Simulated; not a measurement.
# Gd2Mo2C3, a composed functional: a self-consistent calculation at fixed positions

Program: an electronic-structure code (development build), plane waves with its own PAW datasets. The cell is strained, with displaced atoms. It was generated, and needn't be a real material.

## Input

Lengths are in Å, energies in eV and positions fractional. Keys for the starting density, mixing and convergence are left out.

```yaml
crystal:
  lattice:
    - [0.055501, 3.306415, 0.025455]
    - [5.875806, -1.5551, 0.107214]
    - [2.14011, -0.002791, -5.188837]
  atoms:
    - { symbol: Gd, position: [0.403022, 0.790947, 0.810403] }
    - { symbol: Gd, position: [0.619041, 0.220671, 0.168707] }
    - { symbol: Mo, position: [0.180714, 0.325932, 0.665312] }
    - { symbol: Mo, position: [0.875169, 0.683115, 0.340485] }
    - { symbol: C, position: [0.266968, 0.485769, 0.278714] }
    - { symbol: C, position: [0.736438, 0.490333, 0.728254] }
    - { symbol: C, position: [0.999575, 0.005822, 0.99194] }
kpoints:
  mp_grid: { grid: [6, 3, 4], shift: [0.5, 0.5, 0.5] }
magnetization:
  spin_polarized: false
scf:
  occupations: { method: fermi_dirac, width: 0.0342 }
  lower_state_search: "off"
hamiltonian:
  pseudopotentials: { kind: paw }
  xc: { exchange: rpw86, correlation: pbe }
basis:
  ecutwfc: 420
```

## Result

- Free energy: -29535.4873 eV per cell, -4219.3553 eV per atom (its zero depends on the PAW datasets)
- Energy extrapolated to zero smearing: -29535.4556 eV per cell
- Valence electrons: 76
- k-points at the start of the run: 36
- Spin: not polarised

Electrons near each atom are the smooth valence density's integral over a sphere (radii in Å: Gd 1.40, Mo 1.40, C 1.06). The spheres may overlap, only waves up to 11 Å⁻¹ are summed, and the values aren't ionic charges.

| Atom | Electrons |
|---|---|
| Gd 1 | 15.99 |
| Gd 2 | 16.06 |
| Mo 3 | 13.30 |
| Mo 4 | 13.02 |
| C 5 | 3.99 |
| C 6 | 4.13 |
| C 7 | 3.84 |

Long-wave Fourier components of the smooth valence density, as its integral over the cell times exp(-iG·r), in electrons:

| h k l | d, Å | Re | Im |
|---|---|---|---|
| 0 1 0 | 5.500 | -6.90 | -0.60 |
| 0 0 1 | 5.231 | 3.24 | 1.23 |
| 0 1 1 | 4.746 | 3.54 | -1.58 |
| 0 1 -1 | 3.248 | 16.3 | -2.30 |
| 1 0 0 | 3.197 | -5.78 | -0.48 |
| 1 -1 0 | 3.134 | -6.10 | -0.56 |
| 0 2 1 | 2.907 | -19.2 | 0.38 |
| 1 0 1 | 2.846 | 8.12 | -0.82 |
| 1 -1 -1 | 2.838 | 9.16 | -1.10 |
| 0 1 2 | 2.786 | -19.6 | -0.78 |
| 0 2 0 | 2.750 | -19.6 | 2.28 |
| 1 0 -1 | 2.623 | -23.4 | 4.30 |
| 0 0 2 | 2.615 | -19.3 | -0.92 |
| 1 -1 1 | 2.559 | -23.1 | 1.35 |

A later search on this cell and these settings reached a state 2.1 meV per atom lower, so the state above isn't the ground state.
